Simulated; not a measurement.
# Hg7, r2SCAN: a self-consistent calculation at fixed positions

Program: an electronic-structure code (development build), plane waves with its own PAW datasets. The cell is a crystal's, with a point defect. It was generated, and needn't be a real material.

## Input

Lengths are in Å, energies in eV and positions fractional. Keys for the starting density, mixing and convergence are left out.

```yaml
crystal:
  lattice:
    - [3.59679, 2.068523, 4.535163]
    - [-3.548817, 2.054723, 4.504118]
    - [0.012035, -3.860625, 4.401975]
  atoms:
    - { symbol: Hg, position: [0.035193, 0.975015, 0.993219] }
    - { symbol: Hg, position: [0.016416, 0.940567, 0.52483] }
    - { symbol: Hg, position: [0.023079, 0.482636, 0.036155] }
    - { symbol: Hg, position: [0.984851, 0.511923, 0.524399] }
    - { symbol: Hg, position: [0.46951, 0.010191, 0.97813] }
    - { symbol: Hg, position: [0.476736, 0.982369, 0.530525] }
    - { symbol: Hg, position: [0.476623, 0.507559, 0.51066] }
kpoints:
  mp_grid: { grid: [3, 3, 4], shift: [0.0, 0.0, 0.5] }
magnetization:
  spin_polarized: false
scf:
  occupations: { method: gaussian, width: 0.0762 }
  lower_state_search: "off"
hamiltonian:
  pseudopotentials: { kind: paw }
  xc: r2scan
basis:
  ecutwfc: 500
```

## Result

- Free energy: -96793.6668 eV per cell, -13827.6667 eV per atom (its zero depends on the PAW datasets)
- Energy extrapolated to zero smearing: -96793.6630 eV per cell
- Valence electrons: 140
- k-points at the start of the run: 18
- Spin: not polarised

Electrons near each atom are the smooth valence density's integral over a sphere (radii in Å: Hg 1.40). The spheres may overlap, only waves up to 11 Å⁻¹ are summed, and the values aren't ionic charges.

| Atom | Electrons |
|---|---|
| Hg 1 | 18.62 |
| Hg 2 | 18.63 |
| Hg 3 | 18.56 |
| Hg 4 | 18.61 |
| Hg 5 | 18.61 |
| Hg 6 | 18.61 |
| Hg 7 | 18.55 |

Long-wave Fourier components of the smooth valence density, as its integral over the cell times exp(-iG·r), in electrons:

| h k l | d, Å | Re | Im |
|---|---|---|---|
| 1 0 0 | 5.634 | 17.2 | -14.7 |
| 0 1 0 | 5.587 | 15.8 | 9.99 |
| 0 0 1 | 5.339 | -16.9 | 8.82 |
| 1 1 0 | 4.530 | -16.1 | -1.01 |
| 1 0 1 | 4.490 | 16.0 | -8.23 |
| 1 1 1 | 4.478 | -14.9 | -3.77 |
| 0 1 1 | 4.465 | 15.6 | -1.37 |
| 1 -1 0 | 3.573 | -15.9 | -11.9 |
| 1 0 -1 | 3.460 | 12.8 | 0.17 |
| 0 1 -1 | 3.449 | 16.8 | -15.6 |
| 2 1 1 | 2.980 | 11.8 | 6.45 |
| 1 -1 1 | 2.969 | -8.43 | 0.94 |
| 1 -1 -1 | 2.969 | -13.4 | 1.25 |
| 1 2 1 | 2.959 | 13.8 | -3.99 |

This state isn't known to be the ground state.
